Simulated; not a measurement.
# Mg2B4, r2SCAN: a self-consistent calculation at fixed positions

Program: an electronic-structure code (development build), plane waves with its own PAW datasets. The cell is strained, with displaced atoms. It was generated, and needn't be a real material.

## Input

Lengths are in Å, energies in eV and positions fractional. Keys for the starting density, mixing and convergence are left out.

```yaml
crystal:
  lattice:
    - [3.142891, 0.11883, -3.590144]
    - [-1.545612, 2.692259, -0.067494]
    - [3.076224, -0.09766, 3.531766]
  atoms:
    - { symbol: Mg, position: [0.005887, 0.015403, 0.00703] }
    - { symbol: Mg, position: [0.508311, 0.996065, 0.494718] }
    - { symbol: B, position: [0.40858, 0.650984, 0.920391] }
    - { symbol: B, position: [0.919671, 0.682228, 0.409574] }
    - { symbol: B, position: [0.089505, 0.341709, 0.587551] }
    - { symbol: B, position: [0.572684, 0.334658, 0.084019] }
kpoints:
  mp_grid: { grid: [4, 7, 4], shift: [0.0, 0.0, 0.5] }
magnetization:
  spin_polarized: false
scf:
  occupations: { method: gaussian, width: 0.053 }
  lower_state_search: "off"
hamiltonian:
  pseudopotentials: { kind: paw }
  xc: r2scan
basis:
  ecutwfc: 500
```

## Result

- Free energy: -4479.9309 eV per cell, -746.6552 eV per atom (its zero depends on the PAW datasets)
- Energy extrapolated to zero smearing: -4479.9303 eV per cell
- Valence electrons: 32
- k-points at the start of the run: 56
- Spin: not polarised

Electrons near each atom are the smooth valence density's integral over a sphere (radii in Å: Mg 1.40, B 1.15). The spheres may overlap, only waves up to 11 Å⁻¹ are summed, and the values aren't ionic charges.

| Atom | Electrons |
|---|---|
| Mg 1 | 9.25 |
| Mg 2 | 9.25 |
| B 3 | 3.20 |
| B 4 | 3.12 |
| B 5 | 3.15 |
| B 6 | 3.16 |

Long-wave Fourier components of the smooth valence density, as its integral over the cell times exp(-iG·r), in electrons:

| h k l | d, Å | Re | Im |
|---|---|---|---|
| 1 0 0 | 4.400 | -0.03 | -0.21 |
| 0 0 1 | 4.207 | 0.10 | -0.72 |
| 1 0 -1 | 3.556 | 7.97 | -0.74 |
| 0 1 -1 | 2.889 | -0.36 | -0.30 |
| 1 -1 0 | 2.799 | 0.27 | 0.96 |
| 1 0 1 | 2.700 | 11.2 | -0.72 |
| 0 1 0 | 2.694 | 11.0 | -0.46 |
| 1 -1 1 | 2.686 | 11.2 | -0.27 |
| 1 1 -1 | 2.213 | 13.7 | -0.90 |
| 2 0 -1 | 2.208 | 0.06 | 0.93 |
| 2 0 0 | 2.200 | 13.6 | -1.04 |
| 0 1 -2 | 2.158 | 13.4 | -0.33 |
| 1 0 -2 | 2.134 | -0.02 | 0.86 |
| 2 -1 0 | 2.129 | 13.1 | -0.58 |

This state isn't known to be the ground state.
